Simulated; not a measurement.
# Co4C4O12, PBE +U: a self-consistent calculation at fixed positions

Program: an electronic-structure code (development build), plane waves with its own PAW datasets. The cell is a known structure type with other elements put in, at an estimated volume. It was generated, and needn't be a real material.

## Input

Lengths are in Å, energies in eV and positions fractional. Keys for the starting density, mixing and convergence are left out.

```yaml
crystal:
  lattice:
    - [4.44943516, -2.56888155, 4.35850955]
    - [-2.22471758, 3.85332679, 0.0]
    - [4.44943516, 2.56888155, -4.35850955]
  atoms:
    - { symbol: Co, position: [0.0, 0.0, 0.0], spin: 3.0 }
    - { symbol: Co, position: [0.5, 0.0, 0.5], spin: 3.0 }
    - { symbol: Co, position: [0.0, 0.0, 0.5], spin: -3.0 }
    - { symbol: Co, position: [0.5, 0.0, 0.0], spin: -3.0 }
    - { symbol: C, position: [0.0, 0.5, 0.25] }
    - { symbol: C, position: [0.5, 0.5, 0.75] }
    - { symbol: C, position: [0.0, 0.5, 0.75] }
    - { symbol: C, position: [0.5, 0.5, 0.25] }
    - { symbol: O, position: [0.1394, 0.5, 0.3894] }
    - { symbol: O, position: [0.6394, 0.5, 0.8894] }
    - { symbol: O, position: [0.0, 0.7788, 0.25] }
    - { symbol: O, position: [0.5, 0.7788, 0.75] }
    - { symbol: O, position: [0.3606, 0.2212, 0.6106] }
    - { symbol: O, position: [0.8606, 0.2212, 0.1106] }
    - { symbol: O, position: [0.3606, 0.5, 0.1106] }
    - { symbol: O, position: [0.8606, 0.5, 0.6106] }
    - { symbol: O, position: [0.0, 0.2212, 0.75] }
    - { symbol: O, position: [0.5, 0.2212, 0.25] }
    - { symbol: O, position: [0.1394, 0.7788, 0.8894] }
    - { symbol: O, position: [0.6394, 0.7788, 0.3894] }
kpoints:
  mp_grid: { grid: [4, 5, 3], shift: [0.0, 0.5, 0.5] }
magnetization:
  spin_polarized: true
scf:
  occupations: { method: fermi_dirac, width: 0.0141 }
hamiltonian:
  pseudopotentials: { kind: paw }
  xc: pbe
  hubbard:
    projectors: all-electron-ortho-atomic
    sites: [{ species: Co, l: d, u_eff: 4.7 }]
basis:
  ecutwfc: 420
```

## Result

- Free energy: -28300.3571 eV per cell, -1415.0179 eV per atom (its zero depends on the PAW datasets)
- Energy extrapolated to zero smearing: -28300.3571 eV per cell
- Valence electrons: 156
- k-points at the start of the run: 31
- Spin: collinear
- Total spin moment of the cell: about 0.0 μB

Electrons near each atom are the smooth valence density's integral over a sphere (radii in Å: Co 1.39, C 1.06, O 0.95). The spheres may overlap, only waves up to 11 Å⁻¹ are summed, and the values aren't ionic charges. The spin moments are the program's own, from other spheres that don't overlap.

| Atom | Electrons | Spin moment, μB |
|---|---|---|
| Co 1 | 17.38 | 2.50 |
| Co 2 | 17.38 | 2.50 |
| Co 3 | 17.38 | -2.50 |
| Co 4 | 17.38 | -2.50 |
| C 5 | 6.59 | 0.00 |
| C 6 | 6.59 | 0.00 |
| C 7 | 6.59 | 0.00 |
| C 8 | 6.59 | 0.00 |
| O 9 | 6.16 | 0.00 |
| O 10 | 6.16 | 0.00 |
| O 11 | 6.16 | 0.00 |
| O 12 | 6.16 | 0.00 |
| O 13 | 6.16 | 0.00 |
| O 14 | 6.16 | 0.00 |
| O 15 | 6.16 | 0.00 |
| O 16 | 6.16 | 0.00 |
| O 17 | 6.16 | 0.00 |
| O 18 | 6.16 | 0.00 |
| O 19 | 6.16 | 0.00 |
| O 20 | 6.16 | 0.00 |

Long-wave Fourier components of the smooth valence density, as its integral over the cell times exp(-iG·r), in electrons:

| h k l | d, Å | Re | Im |
|---|---|---|---|
| 0 1 0 | 3.320 | 31.2 | 0.00 |
| 2 -1 0 | 3.320 | 31.2 | 0.00 |
| 0 0 2 | 3.320 | 31.2 | 0.00 |
| 2 0 0 | 2.493 | 61.6 | 0.00 |
| 0 1 -2 | 2.493 | 61.6 | 0.00 |
| 2 -1 -2 | 2.493 | 61.6 | 0.00 |
| 0 1 2 | 2.225 | 28.8 | 0.00 |
| 2 -2 0 | 2.225 | 28.8 | 0.00 |
| 2 -1 2 | 2.225 | 28.8 | 0.00 |
| 2 0 -2 | 2.179 | -5.03 | 0.00 |
| 1 1 1 | 1.982 | 28.1 | 0.00 |
| 1 -2 1 | 1.982 | -28.1 | 0.00 |
| 1 -1 -3 | 1.982 | -28.1 | 0.00 |
| 3 -2 -1 | 1.982 | 28.1 | 0.00 |

This state isn't known to be the ground state.
